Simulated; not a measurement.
# Mn2S2, r2SCAN +U: a self-consistent calculation at fixed positions

Program: an electronic-structure code (development build), plane waves with its own PAW datasets. The cell is a known structure type with other elements put in, at an estimated volume. It was generated, and needn't be a real material.

## Input

Lengths are in Å, energies in eV and positions fractional. Keys for the starting density, mixing and convergence are left out.

```yaml
crystal:
  lattice:
    - [2.8823348, 2.8823348, 0.0]
    - [-2.8823348, 2.8823348, 0.0]
    - [0.0, 0.0, 5.7646696]
  atoms:
    - { symbol: Mn, position: [0.0, 0.0, 0.0], spin: 5.0 }
    - { symbol: Mn, position: [0.5, 0.5, 0.5], spin: -5.0 }
    - { symbol: S, position: [0.5, 0.0, 0.25] }
    - { symbol: S, position: [0.0, 0.5, 0.75] }
kpoints:
  mp_grid: { grid: [5, 5, 3], shift: [0.5, 0.5, 0.5] }
magnetization:
  spin_polarized: true
scf:
  occupations: { method: fermi_dirac }
hamiltonian:
  pseudopotentials: { kind: paw }
  xc: r2scan
  hubbard:
    projectors: all-electron-ortho-atomic
    sites: [{ species: Mn, l: d, u_eff: 5.6 }]
basis:
  ecutwfc: 500
```

## Result

- Free energy: -9622.3750 eV per cell, -2405.5937 eV per atom (its zero depends on the PAW datasets)
- Energy extrapolated to zero smearing: -9622.3750 eV per cell
- Valence electrons: 42
- k-points at the start of the run: 12
- Spin: collinear
- Total spin moment of the cell: about 0.0 μB

Electrons near each atom are the smooth valence density's integral over a sphere (radii in Å: Mn 1.40, S 1.32). The spheres may overlap, only waves up to 11 Å⁻¹ are summed, and the values aren't ionic charges. The spin moments are the program's own, from other spheres that don't overlap.

| Atom | Electrons | Spin moment, μB |
|---|---|---|
| Mn 1 | 13.84 | 4.50 |
| Mn 2 | 13.84 | -4.50 |
| S 3 | 5.46 | 0.00 |
| S 4 | 5.46 | 0.00 |

Long-wave Fourier components of the smooth valence density, as its integral over the cell times exp(-iG·r), in electrons:

| h k l | d, Å | Re | Im |
|---|---|---|---|
| 0 1 1 | 3.328 | 21.7 | -6.37 |
| 0 1 -1 | 3.328 | 21.7 | 6.37 |
| 1 0 1 | 3.328 | 21.7 | 6.37 |
| 1 0 -1 | 3.328 | 21.7 | -6.37 |
| 0 0 2 | 2.882 | 15.1 | 0.00 |
| 1 1 0 | 2.882 | 15.1 | 0.00 |
| 1 -1 0 | 2.882 | 15.1 | 0.00 |
| 0 2 0 | 2.038 | 17.1 | 0.00 |
| 1 1 2 | 2.038 | 17.1 | 0.00 |
| 1 1 -2 | 2.038 | 17.1 | 0.00 |
| 1 -1 2 | 2.038 | 17.1 | 0.00 |
| 1 -1 -2 | 2.038 | 17.1 | 0.00 |
| 2 0 0 | 2.038 | 17.1 | 0.00 |
| 0 1 3 | 1.738 | 13.0 | 0.50 |

This state isn't known to be the ground state.
